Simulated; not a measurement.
# V8Cl16, r2SCAN: a self-consistent calculation at fixed positions

Program: an electronic-structure code (development build), plane waves with its own PAW datasets. The cell is strained, with displaced atoms. It was generated, and needn't be a real material.

## Input

Lengths are in Å, energies in eV and positions fractional. Keys for the starting density, mixing and convergence are left out.

```yaml
crystal:
  lattice:
    - [5.333777, 3.020502, 0.00525]
    - [-3.709776, 6.307611, -0.024268]
    - [0.028153, -0.029126, 11.537422]
  atoms:
    - { symbol: V, position: [0.005948, 0.002916, 0.99707] }
    - { symbol: V, position: [0.99523, 0.989892, 0.49676] }
    - { symbol: V, position: [0.000142, 0.508728, 0.005044] }
    - { symbol: V, position: [0.991223, 0.500321, 0.493689] }
    - { symbol: V, position: [0.48433, 0.771225, 0.021996] }
    - { symbol: V, position: [0.499716, 0.730156, 0.498148] }
    - { symbol: V, position: [0.516968, 0.259473, 0.026645] }
    - { symbol: V, position: [0.506618, 0.253657, 0.501312] }
    - { symbol: Cl, position: [0.188509, 0.253963, 0.126186] }
    - { symbol: Cl, position: [0.170613, 0.274413, 0.636334] }
    - { symbol: Cl, position: [0.171429, 0.754189, 0.13982] }
    - { symbol: Cl, position: [0.165765, 0.744469, 0.622988] }
    - { symbol: Cl, position: [0.661994, 0.999589, 0.119723] }
    - { symbol: Cl, position: [0.693957, 0.012153, 0.641506] }
    - { symbol: Cl, position: [0.645883, 0.509955, 0.116077] }
    - { symbol: Cl, position: [0.660372, 0.49404, 0.609618] }
    - { symbol: Cl, position: [0.335153, 0.523577, 0.400177] }
    - { symbol: Cl, position: [0.334916, 0.485115, 0.894958] }
    - { symbol: Cl, position: [0.347404, 0.000125, 0.356662] }
    - { symbol: Cl, position: [0.334351, 0.014392, 0.87868] }
    - { symbol: Cl, position: [0.843669, 0.259514, 0.374236] }
    - { symbol: Cl, position: [0.823994, 0.256007, 0.879351] }
    - { symbol: Cl, position: [0.822976, 0.756537, 0.372136] }
    - { symbol: Cl, position: [0.81605, 0.727542, 0.869346] }
kpoints:
  mp_grid: { grid: [3, 3, 2], shift: [0.5, 0.0, 0.5] }
magnetization:
  spin_polarized: false
scf:
  occupations: { method: methfessel_paxton, width: 0.0146 }
  lower_state_search: "off"
hamiltonian:
  pseudopotentials: { kind: paw }
  xc: r2scan
basis:
  ecutwfc: 500
```

## Result

- Free energy: -40694.5501 eV per cell, -1695.6063 eV per atom (its zero depends on the PAW datasets)
- Energy extrapolated to zero smearing: -40694.5497 eV per cell
- Valence electrons: 216
- k-points at the start of the run: 9
- Spin: not polarised

Electrons near each atom are the smooth valence density's integral over a sphere (radii in Å: V 1.40, Cl 1.28). The spheres may overlap, only waves up to 11 Å⁻¹ are summed, and the values aren't ionic charges.

| Atom | Electrons |
|---|---|
| V 1 | 11.76 |
| V 2 | 11.74 |
| V 3 | 11.84 |
| V 4 | 12.00 |
| V 5 | 12.02 |
| V 6 | 12.16 |
| V 7 | 12.18 |
| V 8 | 11.84 |
| Cl 9 | 6.29 |
| Cl 10 | 6.21 |
| Cl 11 | 6.27 |
| Cl 12 | 6.25 |
| Cl 13 | 6.36 |
| Cl 14 | 6.20 |
| Cl 15 | 6.37 |
| Cl 16 | 6.35 |
| Cl 17 | 6.44 |
| Cl 18 | 6.27 |
| Cl 19 | 6.20 |
| Cl 20 | 6.24 |
| Cl 21 | 6.27 |
| Cl 22 | 6.24 |
| Cl 23 | 6.28 |
| Cl 24 | 6.21 |

Long-wave Fourier components of the smooth valence density, as the integral over the cell of the density times exp(-iG·r), in electrons:

| h k l | d, Å | Re | Im |
|---|---|---|---|
| 0 0 1 | 11.537 | 0.61 | -4.96 |
| 0 1 0 | 7.317 | -3.15 | 0.51 |
| 0 1 -1 | 6.198 | 1.68 | -1.21 |
| 0 1 1 | 6.160 | 6.40 | -2.96 |
| 1 0 0 | 6.129 | -2.43 | 1.13 |
| 0 0 2 | 5.769 | 89.0 | -5.76 |
| 1 0 1 | 5.416 | -3.56 | 1.59 |
| 1 0 -1 | 5.409 | -0.35 | -6.01 |
| 1 -1 0 | 4.737 | -1.09 | -1.14 |
| 1 1 0 | 4.661 | 2.85 | 1.20 |
| 0 1 -2 | 4.545 | -5.82 | -0.23 |
| 0 1 2 | 4.515 | -7.81 | 1.16 |
| 1 -1 1 | 4.390 | -3.19 | 0.28 |
| 1 -1 -1 | 4.373 | -1.69 | -3.60 |

This state isn't known to be the ground state.
